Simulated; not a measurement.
# SrAs2Cu4, r2SCAN: a self-consistent calculation at fixed positions

Program: an electronic-structure code (development build), plane waves with its own PAW datasets. The cell matches entry 1521016 of the Crystallography Open Database, at 0.976 times its volume per atom.

## Input

Lengths are in Å, energies in eV and positions fractional. Keys for the starting density, mixing and convergence are left out.

```yaml
crystal:
  lattice:
    - [2.084207, 3.609948, 0.0]
    - [-2.084207, 3.609948, 0.0]
    - [0.0, -2.406632, 7.753002]
  atoms:
    - { symbol: Sr, position: [0.0, 0.0, 0.0] }
    - { symbol: As, position: [0.2474, 0.2474, 0.7422] }
    - { symbol: As, position: [0.7526, 0.7526, 0.2578] }
    - { symbol: Cu, position: [0.1434, 0.1434, 0.4302] }
    - { symbol: Cu, position: [0.8566, 0.8566, 0.5698] }
    - { symbol: Cu, position: [0.4385, 0.4385, 0.3155] }
    - { symbol: Cu, position: [0.5615, 0.5615, 0.6845] }
kpoints:
  mp_grid: { grid: [5, 5, 3], shift: [0.5, 0.5, 0.0] }
magnetization:
  spin_polarized: false
scf:
  occupations: { method: fermi_dirac }
  lower_state_search: "off"
hamiltonian:
  pseudopotentials: { kind: paw }
  xc: r2scan
basis:
  ecutwfc: 500
```

## Result

- Free energy: -39812.1062 eV per cell, -5687.4437 eV per atom (its zero depends on the PAW datasets)
- Energy extrapolated to zero smearing: -39812.0900 eV per cell
- Valence electrons: 116
- k-points at the start of the run: 24
- Spin: not polarised

Electrons near each atom are the smooth valence density's integral over a sphere (radii in Å: Sr 1.40, As 1.40, Cu 1.40). The spheres may overlap, only waves up to 11 Å⁻¹ are summed, and the values aren't ionic charges.

| Atom | Electrons |
|---|---|
| Sr 1 | 8.03 |
| As 2 | 14.38 |
| As 3 | 14.38 |
| Cu 4 | 18.75 |
| Cu 5 | 18.75 |
| Cu 6 | 18.78 |
| Cu 7 | 18.78 |

Long-wave Fourier components of the smooth valence density, as its integral over the cell times exp(-iG·r), in electrons:

| h k l | d, Å | Re | Im |
|---|---|---|---|
| 0 0 1 | 7.753 | -40.1 | 0.00 |
| 0 0 2 | 3.877 | -18.6 | 0.00 |
| 1 0 0 | 3.567 | -3.65 | 0.00 |
| 1 1 -1 | 3.567 | -3.64 | 0.00 |
| 0 1 0 | 3.567 | -3.65 | 0.00 |
| 1 0 -1 | 3.448 | -1.56 | 0.00 |
| 0 1 -1 | 3.448 | -1.56 | 0.00 |
| 1 1 0 | 3.448 | -1.54 | 0.00 |
| 0 1 1 | 3.067 | -0.46 | 0.00 |
| 1 0 1 | 3.067 | -0.46 | 0.00 |
| 1 1 -2 | 3.067 | -0.48 | 0.00 |
| 0 1 -2 | 2.852 | 10.1 | 0.00 |
| 1 0 -2 | 2.852 | 10.1 | 0.00 |
| 1 1 1 | 2.852 | 10.1 | 0.00 |

This state isn't known to be the ground state.
